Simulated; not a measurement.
# NiPtF6, r2SCAN0: a self-consistent calculation at fixed positions

Program: an electronic-structure code (development build), plane waves with its own PAW datasets. The cell is a known structure type with other elements put in, at an estimated volume. It was generated, and needn't be a real material.

## Input

Lengths are in Å, energies in eV and positions fractional. Keys for the starting density, mixing and convergence are left out.

```yaml
crystal:
  lattice:
    - [5.0406107, 0.0, 0.0]
    - [-2.52030586, 4.36530065, 0.0]
    - [0.0, -2.91019773, 4.77447322]
  atoms:
    - { symbol: Ni, position: [0.0, 0.0, 0.0] }
    - { symbol: Pt, position: [0.5, 0.0, 0.5] }
    - { symbol: F, position: [0.2743, 0.1651, 0.7361] }
    - { symbol: F, position: [0.571, 0.8453, 0.7361] }
    - { symbol: F, position: [0.8908, 0.4618, 0.7361] }
    - { symbol: F, position: [0.7257, 0.8349, 0.2639] }
    - { symbol: F, position: [0.429, 0.1547, 0.2639] }
    - { symbol: F, position: [0.1092, 0.5382, 0.2639] }
kpoints:
  mp_grid: { grid: [3, 3, 2], shift: [0, 0, 0] }
magnetization:
  spin_polarized: false
scf:
  occupations: { method: methfessel_paxton, width: 0.0802 }
hamiltonian:
  pseudopotentials: { kind: paw }
  xc: r2scan0
basis:
  ecutwfc: 500
```

## Result

The hybrid ran on the mesh above. Its free energy and density were then corrected to a 4×5×4 mesh, by adding the change that an r2SCAN run showed between the two meshes.

- Free energy: -23226.3346 eV per cell, -2903.2918 eV per atom (its zero depends on the PAW datasets)
- Valence electrons: 78
- k-points at the start of the run: 10
- Spin: not polarised

Electrons near each atom are the smooth valence density's integral over a sphere (radii in Å: Ni 1.38, Pt 1.40, F 0.96). The spheres may overlap, only waves up to 11 Å⁻¹ are summed, and the values aren't ionic charges.

| Atom | Electrons |
|---|---|
| Ni 1 | 16.73 |
| Pt 2 | 17.68 |
| F 3 | 6.76 |
| F 4 | 6.77 |
| F 5 | 6.75 |
| F 6 | 6.76 |
| F 7 | 6.77 |
| F 8 | 6.75 |

Long-wave Fourier components of the smooth valence density, as its integral over the cell times exp(-iG·r), in electrons:

| h k l | d, Å | Re | Im |
|---|---|---|---|
| 0 0 1 | 4.774 | -1.91 | 0.00 |
| 1 0 0 | 4.176 | -1.76 | 0.00 |
| 0 1 -1 | 4.176 | -1.68 | 0.00 |
| 1 -1 0 | 4.176 | -1.62 | 0.00 |
| 1 0 -1 | 3.727 | 27.9 | 0.00 |
| 0 1 0 | 3.727 | 28.1 | 0.00 |
| 1 -1 1 | 3.727 | 27.9 | 0.00 |
| 0 1 -2 | 2.769 | 21.9 | 0.00 |
| 1 0 1 | 2.769 | 22.1 | 0.00 |
| 1 -1 -1 | 2.769 | 22.2 | 0.00 |
| 1 1 -1 | 2.520 | 6.86 | 0.00 |
| 2 -1 0 | 2.520 | 6.78 | 0.00 |
| 1 -2 1 | 2.520 | 6.94 | 0.00 |
| 0 1 1 | 2.395 | 6.21 | 0.00 |

This state isn't known to be the ground state.
